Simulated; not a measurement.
# Ni6Zr2, a composed functional: a self-consistent calculation at fixed positions

Program: an electronic-structure code (development build), plane waves with its own PAW datasets. The cell is strained, with displaced atoms. It was generated, and needn't be a real material.

## Input

Lengths are in Å, energies in eV and positions fractional. Keys for the starting density, mixing and convergence are left out.

```yaml
crystal:
  lattice:
    - [5.321408, -0.015206, 0.022871]
    - [-2.673873, 4.665983, 0.022855]
    - [0.018551, 0.032118, 4.33795]
  atoms:
    - { symbol: Ni, position: [0.81984, 0.681184, 0.234192] }
    - { symbol: Ni, position: [0.108981, 0.82575, 0.778522] }
    - { symbol: Ni, position: [0.283934, 0.112515, 0.25946] }
    - { symbol: Ni, position: [0.195317, 0.342197, 0.699293] }
    - { symbol: Ni, position: [0.81977, 0.126033, 0.290926] }
    - { symbol: Ni, position: [0.714324, 0.884971, 0.772893] }
    - { symbol: Zr, position: [0.306239, 0.648836, 0.252612] }
    - { symbol: Zr, position: [0.664233, 0.37712, 0.751854] }
kpoints:
  mp_grid: { grid: [4, 4, 4], shift: [0.5, 0.5, 0.0] }
magnetization:
  spin_polarized: false
scf:
  occupations: { method: gaussian, width: 0.0391 }
  lower_state_search: "off"
hamiltonian:
  pseudopotentials: { kind: paw }
  xc:
    exchange: { pbe: { weight: 1.0, kappa: 0.727, mu: 0.2002 } }
    correlation: pbesol
basis:
  ecutwfc: 420
```

## Result

- Free energy: -43375.4904 eV per cell, -5421.9363 eV per atom (its zero depends on the PAW datasets)
- Energy extrapolated to zero smearing: -43375.4894 eV per cell
- Valence electrons: 132
- k-points at the start of the run: 32
- Spin: not polarised

Electrons near each atom are the smooth valence density's integral over a sphere (radii in Å: Ni 1.38, Zr 1.40). The spheres may overlap, only waves up to 11 Å⁻¹ are summed, and the values aren't ionic charges.

| Atom | Electrons |
|---|---|
| Ni 1 | 17.99 |
| Ni 2 | 17.98 |
| Ni 3 | 17.81 |
| Ni 4 | 17.96 |
| Ni 5 | 17.82 |
| Ni 6 | 17.90 |
| Zr 7 | 10.24 |
| Zr 8 | 10.27 |

Long-wave Fourier components of the smooth valence density, as its integral over the cell times exp(-iG·r), in electrons:

| h k l | d, Å | Re | Im |
|---|---|---|---|
| 0 1 0 | 4.658 | 15.7 | 5.08 |
| 1 -1 0 | 4.632 | 19.4 | -1.37 |
| 1 0 0 | 4.609 | 16.8 | 3.03 |
| 0 0 1 | 4.338 | -3.27 | -0.58 |
| 0 1 1 | 3.198 | -5.53 | 5.78 |
| 1 0 1 | 3.182 | 6.86 | 5.86 |
| 1 -1 1 | 3.166 | -8.60 | -5.11 |
| 1 -1 -1 | 3.166 | 7.74 | -11.0 |
| 0 1 -1 | 3.151 | 8.30 | 17.1 |
| 1 0 -1 | 3.136 | -8.38 | 1.21 |
| 1 -2 0 | 2.689 | -15.8 | 1.68 |
| 1 1 0 | 2.675 | -12.2 | 12.3 |
| 2 -1 0 | 2.661 | -13.0 | -4.89 |
| 0 2 0 | 2.329 | -17.1 | -0.14 |

This state isn't known to be the ground state.
